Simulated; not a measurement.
# Cs4La4Te12Cd4, r2SCAN: a self-consistent calculation at fixed positions

Program: an electronic-structure code (development build), plane waves with its own PAW datasets. The cell is a crystal's, with a point defect. It was generated, and needn't be a real material.

## Input

Lengths are in Å, energies in eV and positions fractional. Keys for the starting density, mixing and convergence are left out.

```yaml
crystal:
  lattice:
    - [9.130432, 0.040866, -0.09251]
    - [2.245827, -8.209567, -0.211004]
    - [4.686537, -0.253316, -12.005167]
  atoms:
    - { symbol: Cs, position: [0.495616, 0.517817, 0.751276] }
    - { symbol: Cs, position: [0.999521, 0.506509, 0.748605] }
    - { symbol: Cs, position: [0.998979, 0.487332, 0.253991] }
    - { symbol: Cs, position: [0.50011, 0.500116, 0.249232] }
    - { symbol: La, position: [0.249717, 0.001838, 0.501889] }
    - { symbol: Te, position: [0.750128, 0.000363, 0.501071] }
    - { symbol: La, position: [0.003597, 0.99959, 0.001551] }
    - { symbol: La, position: [0.497864, 0.006065, 0.997543] }
    - { symbol: Cd, position: [0.349622, 0.073267, 0.75216] }
    - { symbol: Cd, position: [0.85459, 0.083885, 0.746429] }
    - { symbol: Cd, position: [0.149619, 0.919778, 0.245726] }
    - { symbol: Cd, position: [0.641806, 0.909447, 0.250061] }
    - { symbol: Te, position: [0.15565, 0.873077, 0.750753] }
    - { symbol: Te, position: [0.650235, 0.872799, 0.752068] }
    - { symbol: Te, position: [0.342229, 0.130151, 0.248204] }
    - { symbol: Te, position: [0.843582, 0.123379, 0.24621] }
    - { symbol: Te, position: [0.407088, 0.259774, 0.556141] }
    - { symbol: Te, position: [0.907026, 0.261023, 0.553002] }
    - { symbol: Te, position: [0.282426, 0.738299, 0.057948] }
    - { symbol: Te, position: [0.786979, 0.742491, 0.060179] }
    - { symbol: La, position: [0.091087, 0.748525, 0.443434] }
    - { symbol: Te, position: [0.589609, 0.738798, 0.446752] }
    - { symbol: Te, position: [0.216936, 0.249646, 0.951184] }
    - { symbol: Te, position: [0.71666, 0.246447, 0.945428] }
kpoints:
  mp_grid: { grid: [2, 3, 2], shift: [0.0, 0.5, 0.5] }
magnetization:
  spin_polarized: false
scf:
  occupations: { method: methfessel_paxton, width: 0.2537 }
  lower_state_search: "off"
hamiltonian:
  pseudopotentials: { kind: paw }
  xc: r2scan
basis:
  ecutwfc: 500
```

## Result

- Free energy: -164834.7365 eV per cell, -6868.1140 eV per atom (its zero depends on the PAW datasets)
- Energy extrapolated to zero smearing: -164834.7353 eV per cell
- Valence electrons: 352
- k-points at the start of the run: 6
- Spin: not polarised

Electrons near each atom are the smooth valence density's integral over a sphere (radii in Å: Cs 1.40, La 1.40, Te 1.40, Cd 1.40). The spheres may overlap, only waves up to 11 Å⁻¹ are summed, and the values aren't ionic charges.

| Atom | Electrons |
|---|---|
| Cs 1 | 6.69 |
| Cs 2 | 6.69 |
| Cs 3 | 6.69 |
| Cs 4 | 6.69 |
| La 5 | 8.24 |
| Te 6 | 13.97 |
| La 7 | 8.19 |
| La 8 | 8.19 |
| Cd 9 | 18.79 |
| Cd 10 | 18.78 |
| Cd 11 | 18.99 |
| Cd 12 | 18.80 |
| Te 13 | 14.27 |
| Te 14 | 14.18 |
| Te 15 | 14.24 |
| Te 16 | 14.17 |
| Te 17 | 14.16 |
| Te 18 | 14.17 |
| Te 19 | 14.22 |
| Te 20 | 14.24 |
| La 21 | 8.33 |
| Te 22 | 14.15 |
| Te 23 | 14.24 |
| Te 24 | 14.25 |

Long-wave Fourier components of the smooth valence density, as its integral over the cell times exp(-iG·r), in electrons:

| h k l | d, Å | Re | Im |
|---|---|---|---|
| 0 0 1 | 11.948 | 0.68 | 0.69 |
| 1 0 1 | 8.293 | 5.26 | -8.26 |
| 1 0 0 | 8.252 | -4.89 | 6.38 |
| 0 1 0 | 8.213 | 115 | -4.07 |
| 0 1 1 | 6.918 | 27.3 | 6.17 |
| 1 1 1 | 6.782 | 0.93 | 2.58 |
| 0 1 -1 | 6.628 | -33.4 | 3.66 |
| 1 1 0 | 6.619 | -2.27 | -3.32 |
| 0 0 2 | 5.974 | -33.4 | -7.45 |
| 1 0 2 | 5.933 | -5.05 | 3.57 |
| 1 0 -1 | 5.888 | 3.68 | -11.1 |
| 1 1 2 | 5.370 | 1.95 | 2.70 |
| 1 -1 0 | 5.256 | 3.74 | 10.7 |
| 1 -1 1 | 5.199 | -2.18 | -14.8 |

This state isn't known to be the ground state.
